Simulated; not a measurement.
# Hf2P2Se2, LDA: a self-consistent calculation at fixed positions

Program: an electronic-structure code (development build), plane waves with its own PAW datasets. The cell is a known structure type with other elements put in, at an estimated volume. It was generated, and needn't be a real material.

## Input

Lengths are in Å, energies in eV and positions fractional. Keys for the starting density, mixing and convergence are left out.

```yaml
crystal:
  lattice:
    - [3.704307, 0.0, 0.0]
    - [0.0, 3.704307, 0.0]
    - [0.0, 0.0, 8.490313]
  atoms:
    - { symbol: Hf, position: [0.0, 0.5, 0.259] }
    - { symbol: Hf, position: [0.5, 0.0, 0.741] }
    - { symbol: P, position: [0.0, 0.0, 0.0] }
    - { symbol: P, position: [0.5, 0.5, 0.0] }
    - { symbol: Se, position: [0.0, 0.5, 0.615] }
    - { symbol: Se, position: [0.5, 0.0, 0.385] }
kpoints:
  mp_grid: { grid: [5, 5, 2], shift: [0.5, 0.5, 0.5] }
magnetization:
  spin_polarized: false
scf:
  occupations: { method: fermi_dirac }
  lower_state_search: "off"
hamiltonian:
  pseudopotentials: { kind: paw }
  xc: lda
basis:
  ecutwfc: 420
```

## Result

- Free energy: -43178.0075 eV per cell, -7196.3346 eV per atom (its zero depends on the PAW datasets)
- Energy extrapolated to zero smearing: -43177.9725 eV per cell
- Valence electrons: 94
- k-points at the start of the run: 6
- Spin: not polarised

Electrons near each atom are the smooth valence density's integral over a sphere (radii in Å: Hf 1.40, P 1.39, Se 1.40). The spheres may overlap, only waves up to 11 Å⁻¹ are summed, and the values aren't ionic charges.

| Atom | Electrons |
|---|---|
| Hf 1 | 23.86 |
| Hf 2 | 23.86 |
| P 3 | 4.53 |
| P 4 | 4.53 |
| Se 5 | 15.14 |
| Se 6 | 15.14 |

Long-wave Fourier components of the smooth valence density, as its integral over the cell times exp(-iG·r), in electrons:

| h k l | d, Å | Re | Im |
|---|---|---|---|
| 0 0 1 | 8.490 | -16.6 | 0.00 |
| 0 0 2 | 4.245 | -32.0 | 0.00 |
| 0 1 1 | 3.395 | 0.00 | 21.8 |
| 0 1 -1 | 3.395 | 0.00 | -21.8 |
| 1 0 1 | 3.395 | 0.00 | -21.8 |
| 1 0 -1 | 3.395 | 0.00 | 21.8 |
| 0 0 3 | 2.830 | 20.3 | 0.00 |
| 0 1 2 | 2.791 | 0.00 | 16.9 |
| 0 1 -2 | 2.791 | 0.00 | -16.9 |
| 1 0 2 | 2.791 | 0.00 | -16.9 |
| 1 0 -2 | 2.791 | 0.00 | 16.9 |
| 1 1 0 | 2.619 | -48.7 | 0.00 |
| 1 -1 0 | 2.619 | -48.7 | 0.00 |
| 1 1 1 | 2.503 | 18.2 | 0.00 |

This state isn't known to be the ground state.
